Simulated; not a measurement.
# V2O2Cl2, PBEsol: a self-consistent calculation at fixed positions

Program: an electronic-structure code (development build), plane waves with its own PAW datasets. The cell is a slab in vacuum. It was generated, and needn't be a real material.

## Input

Lengths are in Å, energies in eV and positions fractional. Keys for the starting density, mixing and convergence are left out.

```yaml
crystal:
  lattice:
    - [7.745542, 0.0, 0.0]
    - [-0.060316, -3.524883, 0.0]
    - [0.0, 0.0, 16.472805]
  atoms:
    - { symbol: V, position: [0.078257, 0.514605, 0.051768], spin: 2.0 }
    - { symbol: V, position: [0.942926, 0.007855, 0.163556], spin: 2.0 }
    - { symbol: O, position: [0.946222, 0.008672, 0.055554] }
    - { symbol: O, position: [0.065289, 0.492829, 0.161906] }
    - { symbol: Cl, position: [0.317213, 0.992024, 0.053258] }
    - { symbol: Cl, position: [0.71455, 0.473864, 0.16819] }
kpoints:
  mp_grid: { grid: [3, 5, 1], shift: [0.5, 0.5, 0.0] }
magnetization:
  spin_polarized: true
scf:
  occupations: { method: fermi_dirac, width: 0.0216 }
hamiltonian:
  pseudopotentials: { kind: paw }
  xc: pbesol
basis:
  ecutwfc: 420
```

## Result

- Free energy: -9016.9968 eV per cell, -1502.8328 eV per atom (its zero depends on the PAW datasets)
- Energy extrapolated to zero smearing: -9016.9938 eV per cell
- Valence electrons: 52
- k-points at the start of the run: 8
- Spin: collinear
- Total spin moment of the cell: about 4.0 μB

Electrons near each atom are the smooth valence density's integral over a sphere (radii in Å: V 1.40, O 0.95, Cl 1.28). The spheres may overlap, only waves up to 11 Å⁻¹ are summed, and the values aren't ionic charges. The spin moments are the program's own, from other spheres that don't overlap.

| Atom | Electrons | Spin moment, μB |
|---|---|---|
| V 1 | 12.56 | 1.48 |
| V 2 | 12.79 | 1.33 |
| O 3 | 5.70 | -0.07 |
| O 4 | 5.70 | -0.07 |
| Cl 5 | 6.17 | -0.02 |
| Cl 6 | 6.19 | -0.02 |

Long-wave Fourier components of the smooth valence density, as its integral over the cell times exp(-iG·r), in electrons:

| h k l | d, Å | Re | Im |
|---|---|---|---|
| 0 0 1 | 16.473 | 37.2 | -30.3 |
| 0 0 2 | 8.236 | 7.56 | -36.4 |
| 1 0 0 | 7.744 | 28.1 | -1.41 |
| 1 0 1 | 7.008 | 23.8 | -21.7 |
| 1 0 -1 | 7.008 | 16.2 | 12.0 |
| 1 0 2 | 5.642 | 4.49 | -31.1 |
| 1 0 -2 | 5.642 | 2.50 | 10.0 |
| 0 0 3 | 5.491 | -10.3 | -19.9 |
| 1 0 3 | 4.479 | -13.5 | -22.1 |
| 1 0 -3 | 4.479 | -0.38 | 0.47 |
| 0 0 4 | 4.118 | -6.42 | -2.83 |
| 2 0 0 | 3.872 | 12.5 | -0.70 |
| 2 0 1 | 3.769 | 9.30 | -8.29 |
| 2 0 -1 | 3.769 | 9.06 | 6.47 |

This state isn't known to be the ground state.
